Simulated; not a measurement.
# Co3S2Sn2, r2SCAN +U: a self-consistent calculation at fixed positions

Program: an electronic-structure code (development build), plane waves with its own PAW datasets. The cell is strained, with displaced atoms. It was generated, and needn't be a real material.

## Input

Lengths are in Å, energies in eV and positions fractional. Keys for the starting density, mixing and convergence are left out.

```yaml
crystal:
  lattice:
    - [2.724178, 4.620398, 0.116218]
    - [-2.616856, 4.558435, 0.031845]
    - [0.03314, -2.989786, 4.273586]
  atoms:
    - { symbol: Co, position: [0.971452, 0.994652, 0.465405] }
    - { symbol: Co, position: [0.526111, 0.9359, 0.528341] }
    - { symbol: Co, position: [0.050299, 0.539463, 0.571858] }
    - { symbol: S, position: [0.229647, 0.284423, 0.879332] }
    - { symbol: S, position: [0.703489, 0.686572, 0.133425] }
    - { symbol: Sn, position: [0.504025, 0.460261, 0.446468] }
    - { symbol: Sn, position: [0.985031, 0.030837, 0.017638] }
kpoints:
  mp_grid: { grid: [4, 4, 4], shift: [0.5, 0.5, 0.5] }
magnetization:
  spin_polarized: true
scf:
  occupations: { method: gaussian, width: 0.2859 }
hamiltonian:
  pseudopotentials: { kind: paw }
  xc: r2scan
  hubbard:
    projectors: all-electron-ortho-atomic
    sites: [{ species: Co, l: d, u_eff: 4.35 }]
basis:
  ecutwfc: 500
```

## Result

- Free energy: -29277.6770 eV per cell, -4182.5253 eV per atom (its zero depends on the PAW datasets)
- Energy extrapolated to zero smearing: -29277.6414 eV per cell
- Valence electrons: 91
- k-points at the start of the run: 32
- Spin: collinear
- Total spin moment of the cell: about 4.2 μB

Electrons near each atom are the smooth valence density's integral over a sphere (radii in Å: Co 1.39, S 1.32, Sn 1.40). The spheres may overlap, only waves up to 11 Å⁻¹ are summed, and the values aren't ionic charges. The spin moments are the program's own, from other spheres that don't overlap.

| Atom | Electrons | Spin moment, μB |
|---|---|---|
| Co 1 | 17.18 | 1.53 |
| Co 2 | 16.98 | 1.60 |
| Co 3 | 17.01 | 1.62 |
| S 4 | 5.69 | -0.10 |
| S 5 | 5.59 | -0.14 |
| Sn 6 | 12.48 | -0.06 |
| Sn 7 | 12.37 | -0.01 |

Long-wave Fourier components of the smooth valence density, as its integral over the cell times exp(-iG·r), in electrons:

| h k l | d, Å | Re | Im |
|---|---|---|---|
| 1 0 0 | 4.447 | 13.1 | 1.60 |
| 0 0 1 | 4.320 | -35.5 | 0.99 |
| 0 1 0 | 4.295 | 11.5 | 5.04 |
| 1 1 -1 | 4.281 | 10.3 | 4.60 |
| 1 1 0 | 3.801 | 1.03 | 6.37 |
| 0 1 -1 | 3.753 | 1.16 | -4.68 |
| 1 0 -1 | 3.708 | -0.71 | -3.91 |
| 1 0 1 | 2.716 | 8.97 | 2.25 |
| 2 1 -1 | 2.679 | 5.60 | -8.09 |
| 1 -1 0 | 2.669 | 7.94 | 9.54 |
| 0 1 1 | 2.629 | 0.89 | -11.2 |
| 1 2 -1 | 2.628 | 3.05 | 13.9 |
| 1 1 -2 | 2.607 | 5.71 | -14.7 |
| 2 1 0 | 2.323 | 15.3 | 12.7 |

This state isn't known to be the ground state.
